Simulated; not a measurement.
# KNi2In9, r2SCAN: a self-consistent calculation at fixed positions

Program: an electronic-structure code (development build), plane waves with its own PAW datasets. The cell is a slab in vacuum. It was generated, and needn't be a real material.

## Input

Lengths are in Å, energies in eV and positions fractional. Keys for the starting density, mixing and convergence are left out.

```yaml
crystal:
  lattice:
    - [4.008179, 0.0, 0.0]
    - [0.166385, -14.971892, 0.0]
    - [0.0, 0.0, 20.16348289]
  atoms:
    - { symbol: K, position: [0.937063, 0.410168, 0.56867] }
    - { symbol: Ni, position: [0.9474, 0.739808, 0.56596274] }
    - { symbol: Ni, position: [0.025672, 0.08116, 0.57809942] }
    - { symbol: In, position: [0.460632, 0.628087, 0.57844585] }
    - { symbol: In, position: [0.505446, 0.527788, 0.44284075] }
    - { symbol: In, position: [0.492547, 0.299293, 0.42155416] }
    - { symbol: In, position: [0.483748, 0.219885, 0.57798581] }
    - { symbol: In, position: [0.494752, 0.812, 0.48970626] }
    - { symbol: In, position: [0.432553, 0.02847, 0.48595345] }
    - { symbol: In, position: [0.972565, 0.660259, 0.45666425] }
    - { symbol: In, position: [0.980781, 0.927246, 0.57272323] }
    - { symbol: In, position: [0.887629, 0.154594, 0.47110462] }
kpoints:
  mp_grid: { grid: [5, 2, 1], shift: [0.0, 0.0, 0.0] }
magnetization:
  spin_polarized: false
scf:
  occupations: { method: fermi_dirac, width: 0.0338 }
  lower_state_search: "off"
hamiltonian:
  pseudopotentials: { kind: paw }
  xc: r2scan
efield:
  axis: 3
  dipole_correction: true
basis:
  ecutwfc: 500
```

## Result

- Free energy: -63734.3114 eV per cell, -5311.1926 eV per atom (its zero depends on the PAW datasets)
- Energy extrapolated to zero smearing: -63734.2912 eV per cell
- Valence electrons: 162
- k-points at the start of the run: 6
- Spin: not polarised

Electrons near each atom are the smooth valence density's integral over a sphere (radii in Å: K 1.40, Ni 1.38, In 1.40). The spheres may overlap, only waves up to 11 Å⁻¹ are summed, and the values aren't ionic charges.

| Atom | Electrons |
|---|---|
| K 1 | 7.83 |
| Ni 2 | 17.54 |
| Ni 3 | 17.62 |
| In 4 | 11.46 |
| In 5 | 11.40 |
| In 6 | 11.30 |
| In 7 | 11.40 |
| In 8 | 11.42 |
| In 9 | 11.53 |
| In 10 | 11.54 |
| In 11 | 11.50 |
| In 12 | 11.62 |

Long-wave Fourier components of the smooth valence density, as its integral over the cell times exp(-iG·r), in electrons:

| h k l | d, Å | Re | Im |
|---|---|---|---|
| 0 0 1 | 20.163 | -148 | 18.8 |
| 0 1 0 | 14.972 | 13.4 | 6.57 |
| 0 1 1 | 12.021 | -18.5 | 3.70 |
| 0 1 -1 | 12.021 | -7.73 | -18.4 |
| 0 0 2 | 10.082 | 110 | -31.2 |
| 0 1 2 | 8.363 | 21.8 | -9.91 |
| 0 1 -2 | 8.363 | 3.01 | 28.1 |
| 0 2 0 | 7.486 | -14.1 | -31.2 |
| 0 2 1 | 7.018 | 18.1 | 27.4 |
| 0 2 -1 | 7.018 | 7.09 | 29.8 |
| 0 0 3 | 6.721 | -60.0 | 33.4 |
| 0 1 3 | 6.132 | -22.3 | 11.2 |
| 0 1 -3 | 6.132 | -0.25 | -32.8 |
| 0 2 2 | 6.010 | -17.1 | -19.1 |

This state isn't known to be the ground state.
